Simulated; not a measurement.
# MgAlF5, a composed functional: a self-consistent calculation at fixed positions

Program: an electronic-structure code (development build), plane waves with its own PAW datasets. The cell is a known structure type with other elements put in, at an estimated volume, with no exact symmetry. It was generated, and needn't be a real material.

## Input

Lengths are in Å, energies in eV and positions fractional. Keys for the starting density, mixing and convergence are left out.

```yaml
crystal:
  lattice:
    - [-0.00424793, -0.03596679, 3.57123561]
    - [3.69722969, -3.12005385, 1.81233951]
    - [3.66892009, 3.08140813, -1.82105299]
  atoms:
    - { symbol: Mg, position: [0.976267, 0.9963, 0.008597] }
    - { symbol: Al, position: [0.999225, 0.492695, 0.493125] }
    - { symbol: F, position: [0.007026, 0.73865, 0.742127] }
    - { symbol: F, position: [0.969122, 0.264501, 0.256031] }
    - { symbol: F, position: [0.486788, 0.503598, 0.488511] }
    - { symbol: F, position: [0.714343, 0.787182, 0.205413] }
    - { symbol: F, position: [0.29158, 0.211657, 0.784366] }
kpoints:
  mp_grid: { grid: [6, 4, 4], shift: [0.5, 0.5, 0.0] }
magnetization:
  spin_polarized: false
scf:
  occupations: { method: fermi_dirac }
  lower_state_search: "off"
hamiltonian:
  pseudopotentials: { kind: paw }
  xc: { exchange: r2scan, correlation: pbe }
basis:
  ecutwfc: 500
```

## Result

- Free energy: -6527.7032 eV per cell, -932.5290 eV per atom (its zero depends on the PAW datasets)
- Energy extrapolated to zero smearing: -6527.7032 eV per cell
- Valence electrons: 48
- k-points at the start of the run: 48
- Spin: not polarised

Electrons near each atom are the smooth valence density's integral over a sphere (radii in Å: Mg 1.40, Al 1.40, F 0.96). The spheres may overlap, only waves up to 11 Å⁻¹ are summed, and the values aren't ionic charges.

| Atom | Electrons |
|---|---|
| Mg 1 | 9.36 |
| Al 2 | 5.18 |
| F 3 | 6.84 |
| F 4 | 6.87 |
| F 5 | 6.89 |
| F 6 | 6.84 |
| F 7 | 6.84 |

Long-wave Fourier components of the smooth valence density, as its integral over the cell times exp(-iG·r), in electrons:

| h k l | d, Å | Re | Im |
|---|---|---|---|
| 0 1 0 | 4.752 | 2.46 | 0.32 |
| 0 0 1 | 4.703 | 3.10 | -0.83 |
| 0 1 1 | 3.683 | 14.2 | 0.63 |
| 1 0 -1 | 3.216 | -1.07 | 2.02 |
| 1 1 0 | 3.210 | 1.26 | 1.79 |
| 1 1 -1 | 3.117 | 10.3 | 2.49 |
| 0 1 -1 | 3.082 | 14.4 | 0.14 |
| 1 0 0 | 3.063 | 10.3 | 1.49 |
| 1 2 0 | 2.383 | -10.2 | 0.59 |
| 0 2 0 | 2.376 | -6.68 | 0.24 |
| 1 0 -2 | 2.376 | -10.2 | 1.51 |
| 1 -1 -1 | 2.364 | -9.79 | 0.36 |
| 0 0 2 | 2.352 | -6.66 | -0.64 |
| 1 1 1 | 2.346 | -10.1 | -0.56 |

This state isn't known to be the ground state.
